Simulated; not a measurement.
# Cu4Zn2Sb2S8, PBE: a self-consistent calculation at fixed positions

Program: an electronic-structure code (development build), plane waves with its own PAW datasets. The cell is a known structure type with other elements put in, then strained and with its atoms displaced. It was generated, and needn't be a real material.

## Input

Lengths are in Å, energies in eV and positions fractional. Keys for the starting density, mixing and convergence are left out.

```yaml
crystal:
  lattice:
    - [7.70132, 0.062468, 0.057161]
    - [0.053755, 6.743211, 0.098174]
    - [0.047185, 0.094175, 6.353212]
  atoms:
    - { symbol: Cu, position: [0.257601, 0.153115, 0.334385] }
    - { symbol: Cu, position: [0.259419, 0.825429, 0.851678] }
    - { symbol: Cu, position: [0.748072, 0.174281, 0.332176] }
    - { symbol: Cu, position: [0.743955, 0.835662, 0.845148] }
    - { symbol: Zn, position: [0.001731, 0.344717, 0.854394] }
    - { symbol: Zn, position: [0.528353, 0.649861, 0.331768] }
    - { symbol: Sb, position: [0.990052, 0.638471, 0.342566] }
    - { symbol: Sb, position: [0.514878, 0.350187, 0.847163] }
    - { symbol: S, position: [0.98706, 0.360236, 0.473376] }
    - { symbol: S, position: [0.499556, 0.645638, 0.94629] }
    - { symbol: S, position: [0.007353, 0.689833, 0.995456] }
    - { symbol: S, position: [0.500993, 0.323456, 0.498917] }
    - { symbol: S, position: [0.240946, 0.200262, 0.981942] }
    - { symbol: S, position: [0.239396, 0.836429, 0.475511] }
    - { symbol: S, position: [0.744224, 0.177009, 0.992526] }
    - { symbol: S, position: [0.763269, 0.819521, 0.454949] }
kpoints:
  mp_grid: { grid: [3, 3, 3], shift: [0.5, 0.5, 0.5] }
magnetization:
  spin_polarized: false
scf:
  occupations: { method: fermi_dirac }
  lower_state_search: "off"
hamiltonian:
  pseudopotentials: { kind: paw }
  xc: pbe
basis:
  ecutwfc: 420
```

## Result

- Free energy: -53322.7304 eV per cell, -3332.6707 eV per atom (its zero depends on the PAW datasets)
- Energy extrapolated to zero smearing: -53322.6434 eV per cell
- Valence electrons: 178
- k-points at the start of the run: 14
- Spin: not polarised

Electrons near each atom are the smooth valence density's integral over a sphere (radii in Å: Cu 1.40, Zn 1.40, Sb 1.40, S 1.32). The spheres may overlap, only waves up to 11 Å⁻¹ are summed, and the values aren't ionic charges.

| Atom | Electrons |
|---|---|
| Cu 1 | 18.51 |
| Cu 2 | 18.50 |
| Cu 3 | 18.63 |
| Cu 4 | 18.39 |
| Zn 5 | 11.32 |
| Zn 6 | 11.17 |
| Sb 7 | 13.82 |
| Sb 8 | 13.71 |
| S 9 | 5.75 |
| S 10 | 5.72 |
| S 11 | 5.55 |
| S 12 | 5.54 |
| S 13 | 5.45 |
| S 14 | 5.34 |
| S 15 | 5.57 |
| S 16 | 5.54 |

Long-wave Fourier components of the smooth valence density, as its integral over the cell times exp(-iG·r), in electrons:

| h k l | d, Å | Re | Im |
|---|---|---|---|
| 1 0 0 | 7.700 | -1.76 | 4.09 |
| 0 1 0 | 6.740 | 5.18 | -0.26 |
| 0 0 1 | 6.351 | 4.47 | -3.32 |
| 1 1 0 | 5.112 | -0.76 | 0.02 |
| 1 -1 0 | 5.033 | -1.79 | -6.21 |
| 1 0 1 | 4.934 | -0.67 | -6.81 |
| 1 0 -1 | 4.865 | -4.63 | 3.72 |
| 0 1 1 | 4.691 | -19.4 | 9.60 |
| 0 1 -1 | 4.556 | 19.9 | 12.5 |
| 1 1 1 | 4.045 | 2.66 | 4.80 |
| 1 -1 -1 | 3.968 | 5.79 | 3.87 |
| 1 1 -1 | 3.922 | 5.15 | -3.30 |
| 1 -1 1 | 3.921 | -3.92 | 6.45 |
| 2 0 0 | 3.850 | -24.9 | -2.67 |

This state isn't known to be the ground state.
